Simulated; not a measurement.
# O4Li2Mn2, r2SCAN +U: a self-consistent calculation at fixed positions

Program: an electronic-structure code (development build), plane waves with its own PAW datasets. The cell is a known structure type with other elements put in, at an estimated volume. It was generated, and needn't be a real material.

## Input

Lengths are in Å, energies in eV and positions fractional. Keys for the starting density, mixing and convergence are left out.

```yaml
crystal:
  lattice:
    - [4.38440325, 0.0, 0.0]
    - [0.0, 2.62145007, 0.0]
    - [0.0, 0.0, 5.7999126]
  atoms:
    - { symbol: O, position: [0.25, 0.75, 0.875] }
    - { symbol: O, position: [0.75, 0.25, 0.125] }
    - { symbol: Li, position: [0.25, 0.25, 0.125] }
    - { symbol: Li, position: [0.75, 0.75, 0.875] }
    - { symbol: Mn, position: [0.25, 0.25, 0.625] }
    - { symbol: Mn, position: [0.75, 0.75, 0.375] }
    - { symbol: O, position: [0.25, 0.75, 0.375] }
    - { symbol: O, position: [0.75, 0.25, 0.625] }
kpoints:
  mp_grid: { grid: [4, 7, 3], shift: [0.0, 0.5, 0.0] }
magnetization:
  spin_polarized: true
scf:
  occupations: { method: gaussian, width: 0.0285 }
hamiltonian:
  pseudopotentials: { kind: paw }
  xc: r2scan
  hubbard:
    projectors: all-electron-ortho-atomic
    sites: [{ species: Mn, l: d, u: 6.61, j: 0.94 }]
basis:
  ecutwfc: 500
```

## Result

- Free energy: -10494.0085 eV per cell, -1311.7511 eV per atom (its zero depends on the PAW datasets)
- Energy extrapolated to zero smearing: -10494.0085 eV per cell
- Valence electrons: 60
- k-points at the start of the run: 43 (the crystal's symmetry wasn't imposed)
- Spin: collinear
- Total spin moment of the cell: about 0.0 μB

Electrons near each atom are the smooth valence density's integral over a sphere (radii in Å: O 0.95, Li 1.40, Mn 1.40). The spheres may overlap, only waves up to 11 Å⁻¹ are summed, and the values aren't ionic charges. The spin moments are the program's own, from other spheres that don't overlap.

| Atom | Electrons | Spin moment, μB |
|---|---|---|
| O 1 | 5.76 | -0.09 |
| O 2 | 5.76 | 0.09 |
| Li 3 | 3.96 | 0.00 |
| Li 4 | 3.96 | 0.00 |
| Mn 5 | 15.09 | 3.49 |
| Mn 6 | 15.09 | -3.49 |
| O 7 | 5.85 | -0.10 |
| O 8 | 5.85 | 0.10 |

Long-wave Fourier components of the smooth valence density, as its integral over the cell times exp(-iG·r), in electrons:

| h k l | d, Å | Re | Im |
|---|---|---|---|
| 0 0 1 | 5.800 | -15.0 | 0.00 |
| 1 0 1 | 3.498 | 12.8 | 0.00 |
| 1 0 -1 | 3.498 | -12.8 | 0.00 |
| 1 0 2 | 2.419 | -5.76 | 0.00 |
| 1 0 -2 | 2.419 | 5.76 | 0.00 |
| 0 1 1 | 2.389 | 10.0 | 0.00 |
| 0 1 -1 | 2.389 | -10.0 | 0.00 |
| 1 1 0 | 2.250 | -5.77 | 0.00 |
| 1 -1 0 | 2.250 | 5.77 | 0.00 |
| 2 0 0 | 2.192 | -33.2 | 0.00 |
| 1 1 1 | 2.098 | 8.91 | 0.00 |
| 1 1 -1 | 2.098 | 8.91 | 0.00 |
| 1 -1 1 | 2.098 | -8.91 | 0.00 |
| 1 -1 -1 | 2.098 | -8.91 | 0.00 |

This state isn't known to be the ground state.
